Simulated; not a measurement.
# Ru3B2Ce, PBE: a self-consistent calculation at fixed positions

Program: an electronic-structure code (development build), plane waves with its own PAW datasets. The cell is strained, with displaced atoms. It was generated, and needn't be a real material.

## Input

Lengths are in Å, energies in eV and positions fractional. Keys for the starting density, mixing and convergence are left out.

```yaml
crystal:
  lattice:
    - [5.46154125, -0.00929518, -0.00772329]
    - [-2.73882048, 4.71497852, 0.01000825]
    - [-0.00417955, 0.00384089, 2.95681506]
  atoms:
    - { symbol: Ru, position: [0.5186548, 0.00872433, 0.4846175] }
    - { symbol: Ru, position: [0.51893028, 0.49676405, 0.52294916] }
    - { symbol: Ru, position: [0.98447552, 0.49882707, 0.50397927] }
    - { symbol: B, position: [0.32879691, 0.68636707, 0.97199708] }
    - { symbol: B, position: [0.68205724, 0.33357728, 0.00115635] }
    - { symbol: Ce, position: [0.03020163, 0.02623203, 0.05469412] }
kpoints:
  mp_grid: { grid: [4, 4, 6], shift: [0.5, 0.0, 0.5] }
magnetization:
  spin_polarized: false
scf:
  occupations: { method: fermi_dirac }
  lower_state_search: "off"
hamiltonian:
  pseudopotentials: { kind: paw }
  xc: pbe
basis:
  ecutwfc: 420
```

## Result

- Free energy: -24525.7350 eV per cell, -4087.6225 eV per atom (its zero depends on the PAW datasets)
- Energy extrapolated to zero smearing: -24525.6565 eV per cell
- Valence electrons: 66
- k-points at the start of the run: 48
- Spin: not polarised

Electrons near each atom are the smooth valence density's integral over a sphere (radii in Å: Ru 1.40, B 1.15, Ce 1.40). The spheres may overlap, only waves up to 11 Å⁻¹ are summed, and the values aren't ionic charges.

| Atom | Electrons |
|---|---|
| Ru 1 | 15.75 |
| Ru 2 | 15.59 |
| Ru 3 | 15.79 |
| B 4 | 3.15 |
| B 5 | 3.55 |
| Ce 6 | 9.58 |

Long-wave Fourier components of the smooth valence density, as its integral over the cell times exp(-iG·r), in electrons:

| h k l | d, Å | Re | Im |
|---|---|---|---|
| 1 -1 0 | 4.732 | -7.67 | -2.45 |
| 1 0 0 | 4.718 | -6.96 | 2.88 |
| 0 1 0 | 4.710 | -7.05 | -2.27 |
| 0 0 1 | 2.957 | -21.5 | -0.58 |
| 2 -1 0 | 2.731 | -2.62 | -1.78 |
| 1 -2 0 | 2.726 | -2.79 | 2.97 |
| 1 1 0 | 2.718 | -2.91 | -1.84 |
| 1 -1 -1 | 2.512 | 9.79 | 0.66 |
| 0 1 1 | 2.507 | 9.59 | -3.06 |
| 1 0 -1 | 2.507 | 9.89 | -1.83 |
| 1 0 1 | 2.504 | 9.68 | -4.44 |
| 1 -1 1 | 2.503 | 9.84 | 1.73 |
| 0 1 -1 | 2.501 | 10.3 | 3.46 |
| 2 -2 0 | 2.366 | 23.9 | -1.78 |

This state isn't known to be the ground state.
